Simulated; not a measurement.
# F6ReK2, a composed functional: a self-consistent calculation at fixed positions

Program: an electronic-structure code (development build), plane waves with its own PAW datasets. The cell is a slab in vacuum. It was generated, and needn't be a real material.

## Input

Lengths are in Å, energies in eV and positions fractional. Keys for the starting density, mixing and convergence are left out.

```yaml
crystal:
  lattice:
    - [4.482287, 0.0, 0.0]
    - [-0.028393, -5.894766, 0.0]
    - [0.0, 0.0, 20.16933985]
  atoms:
    - { symbol: F, position: [0.783257, 0.015812, 0.53504729] }
    - { symbol: F, position: [0.757673, 0.475676, 0.54149598] }
    - { symbol: F, position: [0.759792, 0.280629, 0.42143174] }
    - { symbol: F, position: [0.203103, 0.489281, 0.47614504] }
    - { symbol: F, position: [0.23751, 0.221743, 0.57856826] }
    - { symbol: F, position: [0.187456, 0.984061, 0.4614728] }
    - { symbol: Re, position: [0.983499, 0.209006, 0.50109752] }
    - { symbol: K, position: [0.315473, 0.759445, 0.57706369] }
    - { symbol: K, position: [0.683435, 0.736767, 0.42519476] }
kpoints:
  mp_grid: { grid: [4, 3, 1], shift: [0.0, 0.5, 0.0] }
magnetization:
  spin_polarized: false
scf:
  occupations: { method: gaussian, width: 0.0167 }
  lower_state_search: "off"
hamiltonian:
  pseudopotentials: { kind: paw }
  xc:
    exchange: { pbe: { weight: 1.0, kappa: 0.554, mu: 0.1468 } }
    correlation: lda
efield:
  axis: 3
  dipole_correction: true
basis:
  ecutwfc: 420
```

## Result

- Free energy: -18776.1885 eV per cell, -2086.2432 eV per atom (its zero depends on the PAW datasets)
- Energy extrapolated to zero smearing: -18776.1848 eV per cell
- Valence electrons: 75
- k-points at the start of the run: 7
- Spin: not polarised

Electrons near each atom are the smooth valence density's integral over a sphere (radii in Å: F 0.96, Re 1.40, K 1.40). The spheres may overlap, only waves up to 11 Å⁻¹ are summed, and the values aren't ionic charges.

| Atom | Electrons |
|---|---|
| F 1 | 7.05 |
| F 2 | 6.72 |
| F 3 | 6.73 |
| F 4 | 6.75 |
| F 5 | 6.74 |
| F 6 | 6.85 |
| Re 7 | 15.59 |
| K 8 | 7.83 |
| K 9 | 7.82 |

Long-wave Fourier components of the smooth valence density, as the integral over the cell of the density times exp(-iG·r), in electrons:

| h k l | d, Å | Re | Im |
|---|---|---|---|
| 0 0 1 | 20.169 | -70.0 | 0.82 |
| 0 0 2 | 10.085 | 56.3 | -1.46 |
| 0 0 3 | 6.723 | -37.5 | 1.78 |
| 0 1 0 | 5.895 | 2.63 | -12.1 |
| 0 1 1 | 5.658 | -2.07 | 12.7 |
| 0 1 -1 | 5.658 | -3.06 | 11.2 |
| 0 1 2 | 5.089 | 1.39 | -12.7 |
| 0 1 -2 | 5.089 | 3.39 | -10.2 |
| 0 0 4 | 5.042 | 18.2 | -1.76 |
| 1 0 0 | 4.482 | 12.3 | 1.63 |
| 0 1 3 | 4.432 | -0.60 | 11.9 |
| 0 1 -3 | 4.432 | -3.60 | 9.44 |
| 1 0 1 | 4.375 | -6.29 | -1.92 |
| 1 0 -1 | 4.375 | -18.7 | -1.14 |

This state isn't known to be the ground state.
